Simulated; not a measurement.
# YbSnO6Ba2, PBE: a self-consistent calculation at fixed positions

Program: an electronic-structure code (development build), plane waves with its own PAW datasets. The cell is disordered. It was generated, and needn't be a real material.

## Input

Lengths are in Å, energies in eV and positions fractional. Keys for the starting density, mixing and convergence are left out.

```yaml
crystal:
  lattice:
    - [4.588036, 0.419459, -0.249132]
    - [0.846436, 5.602568, -0.713602]
    - [-0.222289, -0.039258, 6.171283]
  atoms:
    - { symbol: Yb, position: [0.73453, 0.085098, 0.262464] }
    - { symbol: Sn, position: [0.567479, 0.647285, 0.067267] }
    - { symbol: O, position: [0.274378, 0.943757, 0.283304] }
    - { symbol: O, position: [0.779116, 0.283043, 0.94976] }
    - { symbol: O, position: [0.133483, 0.171258, 0.048591] }
    - { symbol: O, position: [0.804086, 0.519221, 0.745984] }
    - { symbol: O, position: [0.089241, 0.661452, 0.773062] }
    - { symbol: O, position: [0.966571, 0.260514, 0.59302] }
    - { symbol: Ba, position: [0.136225, 0.53684, 0.356625] }
    - { symbol: Ba, position: [0.458292, 0.958928, 0.698538] }
kpoints:
  mp_grid: { grid: [4, 3, 3], shift: [0.0, 0.5, 0.5] }
magnetization:
  spin_polarized: false
scf:
  occupations: { method: gaussian, width: 0.1604 }
  lower_state_search: "off"
hamiltonian:
  pseudopotentials: { kind: paw }
  xc: pbe
basis:
  ecutwfc: 420
```

## Result

- Free energy: -35114.3084 eV per cell, -3511.4308 eV per atom (its zero depends on the PAW datasets)
- Energy extrapolated to zero smearing: -35114.2675 eV per cell
- Valence electrons: 94
- k-points at the start of the run: 19
- Spin: not polarised

Electrons near each atom are the smooth valence density's integral over a sphere (radii in Å: Yb 1.40, Sn 1.40, O 0.95, Ba 1.40). The spheres may overlap, only waves up to 11 Å⁻¹ are summed, and the values aren't ionic charges.

| Atom | Electrons |
|---|---|
| Yb 1 | 22.16 |
| Sn 2 | 12.47 |
| O 3 | 5.61 |
| O 4 | 5.55 |
| O 5 | 5.48 |
| O 6 | 5.46 |
| O 7 | 5.47 |
| O 8 | 5.53 |
| Ba 9 | 7.56 |
| Ba 10 | 7.48 |

Long-wave Fourier components of the smooth valence density, as its integral over the cell times exp(-iG·r), in electrons:

| h k l | d, Å | Re | Im |
|---|---|---|---|
| 0 0 1 | 6.107 | 7.79 | -16.3 |
| 0 1 0 | 5.500 | 9.06 | -6.51 |
| 1 0 0 | 4.467 | 1.68 | 17.1 |
| 0 1 -1 | 4.351 | 2.00 | 20.9 |
| 1 1 0 | 3.950 | 5.76 | -6.79 |
| 0 1 1 | 3.865 | -11.4 | -16.1 |
| 1 0 -1 | 3.712 | -15.9 | -1.38 |
| 1 1 -1 | 3.546 | -8.55 | -0.17 |
| 1 0 1 | 3.508 | 0.80 | 12.4 |
| 1 -1 0 | 3.128 | -17.7 | 14.9 |
| 1 1 1 | 3.126 | 17.8 | -20.4 |
| 0 0 2 | 3.053 | -18.5 | -3.34 |
| 0 1 -2 | 2.815 | -15.3 | -2.91 |
| 1 -1 1 | 2.813 | 26.1 | -0.88 |

This state isn't known to be the ground state.
